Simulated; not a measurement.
# Rh2O4, PBE +U: a self-consistent calculation at fixed positions

Program: an electronic-structure code (development build), plane waves with its own PAW datasets. The cell is a known structure type with other elements put in, at an estimated volume. It was generated, and needn't be a real material.

## Input

Lengths are in Å, energies in eV and positions fractional. Keys for the starting density, mixing and convergence are left out.

```yaml
crystal:
  lattice:
    - [4.54546379, 0.0, 0.0]
    - [0.0, 4.54546379, 0.0]
    - [0.0, 0.0, 2.98796824]
  atoms:
    - { symbol: Rh, position: [0.0, 0.0, 0.0], spin: 5.0 }
    - { symbol: Rh, position: [0.5, 0.5, 0.5], spin: -5.0 }
    - { symbol: O, position: [0.304, 0.304, 0.0] }
    - { symbol: O, position: [0.696, 0.696, 0.0] }
    - { symbol: O, position: [0.804, 0.196, 0.5] }
    - { symbol: O, position: [0.196, 0.804, 0.5] }
kpoints:
  mp_grid: { grid: [4, 4, 6], shift: [0.5, 0.5, 0.0] }
magnetization:
  spin_polarized: true
scf:
  occupations: { method: fermi_dirac, width: 0.024 }
hamiltonian:
  pseudopotentials: { kind: paw }
  xc: pbe
  hubbard:
    projectors: all-electron-ortho-atomic
    sites: [{ species: Rh, l: d, u_eff: 2.4 }]
basis:
  ecutwfc: 420
```

## Result

- Free energy: -15066.7107 eV per cell, -2511.1184 eV per atom (its zero depends on the PAW datasets)
- Energy extrapolated to zero smearing: -15066.7073 eV per cell
- Valence electrons: 58
- k-points at the start of the run: 24
- Spin: collinear
- Total spin moment of the cell: about -0.8 μB

Electrons near each atom are the smooth valence density's integral over a sphere (radii in Å: Rh 1.40, O 0.95). The spheres may overlap, only waves up to 11 Å⁻¹ are summed, and the values aren't ionic charges. The spin moments are the program's own, from other spheres that don't overlap.

| Atom | Electrons | Spin moment, μB |
|---|---|---|
| Rh 1 | 17.10 | -0.17 |
| Rh 2 | 17.10 | -0.17 |
| O 3 | 5.72 | -0.09 |
| O 4 | 5.72 | -0.09 |
| O 5 | 5.72 | -0.09 |
| O 6 | 5.72 | -0.09 |

Long-wave Fourier components of the smooth valence density, as its integral over the cell times exp(-iG·r), in electrons:

| h k l | d, Å | Re | Im |
|---|---|---|---|
| 1 1 0 | 3.214 | 24.1 | 0.00 |
| 1 -1 0 | 3.214 | 24.1 | 0.00 |
| 0 1 1 | 2.497 | 12.6 | 0.00 |
| 0 1 -1 | 2.497 | 12.6 | 0.00 |
| 1 0 1 | 2.497 | 12.6 | 0.00 |
| 1 0 -1 | 2.497 | 12.6 | 0.00 |
| 0 2 0 | 2.273 | 5.13 | 0.00 |
| 2 0 0 | 2.273 | 5.13 | 0.00 |
| 1 1 1 | 2.188 | -11.9 | 0.00 |
| 1 1 -1 | 2.188 | -11.9 | 0.00 |
| 1 -1 1 | 2.188 | 11.9 | 0.00 |
| 1 -1 -1 | 2.188 | 11.9 | 0.00 |
| 1 2 0 | 2.033 | 7.28 | 0.00 |
| 1 -2 0 | 2.033 | -7.28 | 0.00 |

This state isn't known to be the ground state.
